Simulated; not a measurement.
# RuScO2, PBE with spin-orbit coupling: a self-consistent calculation at fixed positions

Program: an electronic-structure code (development build), plane waves with its own PAW datasets. The cell is a known structure type with other elements put in, at an estimated volume. It was generated, and needn't be a real material.

## Input

Lengths are in Å, energies in eV and positions fractional. Keys for the starting density, mixing and convergence are left out.

```yaml
crystal:
  lattice:
    - [3.191536, 0.0, 0.0]
    - [-1.595768, 2.763955, 0.0]
    - [-1.595768, 0.921318, 5.037417]
  atoms:
    - { symbol: Ru, position: [0.0, 0.0, 0.0] }
    - { symbol: Sc, position: [0.5, 0.5, 0.5] }
    - { symbol: O, position: [0.25, 0.75, 0.75] }
    - { symbol: O, position: [0.75, 0.25, 0.25] }
kpoints:
  mp_grid: { grid: [7, 7, 4], shift: [0.0, 0.0, 0.5] }
magnetization:
  noncollinear: true
  spin_orbit: true
scf:
  occupations: { method: fermi_dirac }
hamiltonian:
  pseudopotentials: { kind: paw_fr }
  xc: pbe
basis:
  ecutwfc: 420
```

## Result

- Free energy: -9151.5551 eV per cell, -2287.8888 eV per atom (its zero depends on the PAW datasets)
- Energy extrapolated to zero smearing: -9151.5019 eV per cell
- Valence electrons: 39
- k-points at the start of the run: 56
- Spin: spinor wavefunctions, with every site's spin moment under 0.01 μB

Electrons near each atom are the smooth valence density's integral over a sphere (radii in Å: Ru 1.40, Sc 1.40, O 0.95). The spheres may overlap, only waves up to 11 Å⁻¹ are summed, and the values aren't ionic charges.

| Atom | Electrons |
|---|---|
| Ru 1 | 15.10 |
| Sc 2 | 9.86 |
| O 3 | 5.69 |
| O 4 | 5.69 |

Long-wave Fourier components of the smooth valence density, as its integral over the cell times exp(-iG·r), in electrons:

| h k l | d, Å | Re | Im |
|---|---|---|---|
| 0 0 1 | 5.037 | 4.49 | 0.00 |
| 0 1 0 | 2.719 | 3.03 | 0.00 |
| 1 0 0 | 2.719 | 3.03 | 0.00 |
| 1 -1 -1 | 2.719 | 3.03 | 0.00 |
| 0 1 1 | 2.596 | 5.97 | 0.00 |
| 1 0 -1 | 2.596 | 5.97 | 0.00 |
| 1 -1 0 | 2.596 | 5.97 | 0.00 |
| 0 0 2 | 2.519 | 5.73 | 0.00 |
| 0 1 -1 | 2.231 | 18.5 | 0.00 |
| 1 0 1 | 2.231 | 18.5 | 0.00 |
| 1 -1 -2 | 2.231 | 18.5 | 0.00 |
| 0 1 2 | 2.040 | 1.94 | 0.00 |
| 1 0 -2 | 2.040 | 1.94 | 0.00 |
| 1 -1 1 | 2.040 | 1.94 | 0.00 |

This state isn't known to be the ground state.
